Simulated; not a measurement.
# CdPd, a composed functional: a self-consistent calculation at fixed positions

Program: an electronic-structure code (development build), plane waves with its own PAW datasets. The cell is a slab in vacuum. It was generated, and needn't be a real material.

## Input

Lengths are in Å, energies in eV and positions fractional. Keys for the starting density, mixing and convergence are left out.

```yaml
crystal:
  lattice:
    - [3.225294, 0.0, 0.0]
    - [-0.052081, -2.999902, 0.0]
    - [0.0, 0.0, 13.480187]
  atoms:
    - { symbol: Cd, position: [0.970386, 0.942064, 0.217043] }
    - { symbol: Pd, position: [0.541256, 0.511639, 0.07004] }
kpoints:
  mp_grid: { grid: [6, 6, 1], shift: [0.5, 0.0, 0.0] }
magnetization:
  spin_polarized: false
scf:
  occupations: { method: fermi_dirac }
  lower_state_search: "off"
hamiltonian:
  pseudopotentials: { kind: paw }
  xc: { exchange: r2scan, correlation: pbe }
basis:
  ecutwfc: 500
```

## Result

- Free energy: -15251.8475 eV per cell, -7625.9238 eV per atom (its zero depends on the PAW datasets)
- Energy extrapolated to zero smearing: -15251.8319 eV per cell
- Valence electrons: 38
- k-points at the start of the run: 18
- Spin: not polarised

Electrons near each atom are the smooth valence density's integral over a sphere (radii in Å: Cd 1.40, Pd 1.40). The spheres may overlap, only waves up to 11 Å⁻¹ are summed, and the values aren't ionic charges.

| Atom | Electrons |
|---|---|
| Cd 1 | 18.64 |
| Pd 2 | 17.06 |

Long-wave Fourier components of the smooth valence density, as its integral over the cell times exp(-iG·r), in electrons:

| h k l | d, Å | Re | Im |
|---|---|---|---|
| 0 0 1 | 13.480 | 19.9 | -26.6 |
| 0 0 2 | 6.740 | -6.23 | -20.1 |
| 0 0 3 | 4.493 | -6.04 | -0.94 |
| 0 0 4 | 3.370 | 7.25 | -1.82 |
| 1 0 0 | 3.225 | 1.90 | 5.78 |
| 1 0 1 | 3.136 | -3.90 | -4.93 |
| 1 0 -1 | 3.136 | -11.6 | 11.6 |
| 0 1 0 | 3.000 | 0.88 | 5.64 |
| 0 1 1 | 2.928 | -2.80 | -5.41 |
| 0 1 -1 | 2.928 | -12.7 | 8.89 |
| 1 0 2 | 2.909 | -15.5 | 2.94 |
| 1 0 -2 | 2.909 | -22.1 | -3.69 |
| 0 1 2 | 2.741 | -15.2 | 0.02 |
| 0 1 -2 | 2.741 | -20.0 | -7.21 |

This state isn't known to be the ground state.
